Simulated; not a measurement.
# Sr2Mo2O8, RPBE: a self-consistent calculation at fixed positions

Program: an electronic-structure code (development build), plane waves with its own PAW datasets. The cell matches entry 1533564 of the Crystallography Open Database, at 1.001 times its volume per atom.

## Input

Lengths are in Å, energies in eV and positions fractional. Keys for the starting density, mixing and convergence are left out.

```yaml
crystal:
  lattice:
    - [-2.69586054, 2.69586054, 6.01270385]
    - [2.69586054, -2.69586054, 6.01270385]
    - [2.69586054, 2.69586054, -6.01270385]
  atoms:
    - { symbol: Sr, position: [0.875, 0.625, 0.25] }
    - { symbol: Sr, position: [0.125, 0.375, 0.75] }
    - { symbol: Mo, position: [0.375, 0.125, 0.25] }
    - { symbol: Mo, position: [0.625, 0.875, 0.75] }
    - { symbol: O, position: [0.1579, 0.2806, 0.3519] }
    - { symbol: O, position: [0.7806, 0.9287, 0.1227] }
    - { symbol: O, position: [0.4287, 0.806, 0.1481] }
    - { symbol: O, position: [0.306, 0.6579, 0.3773] }
    - { symbol: O, position: [0.8421, 0.7194, 0.6481] }
    - { symbol: O, position: [0.2194, 0.0713, 0.8773] }
    - { symbol: O, position: [0.5713, 0.194, 0.8519] }
    - { symbol: O, position: [0.694, 0.3421, 0.6227] }
kpoints:
  mp_grid: { grid: [4, 4, 5], shift: [0.0, 0.0, 0.0] }
magnetization:
  spin_polarized: false
scf:
  occupations: { method: tetrahedron }
  lower_state_search: "off"
hamiltonian:
  pseudopotentials: { kind: paw }
  xc: rpbe
basis:
  ecutwfc: 420
```

## Result

- Free energy: -21592.8395 eV per cell, -1799.4033 eV per atom (its zero depends on the PAW datasets)
- Valence electrons: 96
- k-points at the start of the run: 42
- Spin: not polarised

Electrons near each atom are the smooth valence density's integral over a sphere (radii in Å: Sr 1.40, Mo 1.40, O 0.95). The spheres may overlap, only waves up to 11 Å⁻¹ are summed, and the values aren't ionic charges.

| Atom | Electrons |
|---|---|
| Sr 1 | 8.05 |
| Sr 2 | 8.05 |
| Mo 3 | 14.42 |
| Mo 4 | 14.42 |
| O 5 | 5.77 |
| O 6 | 5.77 |
| O 7 | 5.77 |
| O 8 | 5.77 |
| O 9 | 5.77 |
| O 10 | 5.77 |
| O 11 | 5.77 |
| O 12 | 5.77 |

Long-wave Fourier components of the smooth valence density, as its integral over the cell times exp(-iG·r), in electrons:

| h k l | d, Å | Re | Im |
|---|---|---|---|
| 0 1 0 | 4.920 | 10.6 | 0.00 |
| 0 1 -1 | 4.920 | 10.6 | 0.00 |
| 1 0 0 | 4.920 | -10.6 | 0.00 |
| 1 0 -1 | 4.920 | 10.6 | 0.00 |
| 0 2 -1 | 3.220 | 27.1 | 0.00 |
| 1 1 0 | 3.220 | -27.1 | 0.00 |
| 1 1 -2 | 3.220 | 27.1 | 0.00 |
| 2 0 -1 | 3.220 | -27.1 | 0.00 |
| 1 2 -2 | 3.217 | 12.2 | 0.00 |
| 1 2 -1 | 3.217 | -12.2 | 0.00 |
| 2 1 -2 | 3.217 | -12.2 | 0.00 |
| 2 1 -1 | 3.217 | -12.2 | 0.00 |
| 2 2 -2 | 3.006 | -7.69 | 0.00 |
| 1 -1 1 | 2.696 | -2.95 | 0.00 |

This state isn't known to be the ground state.
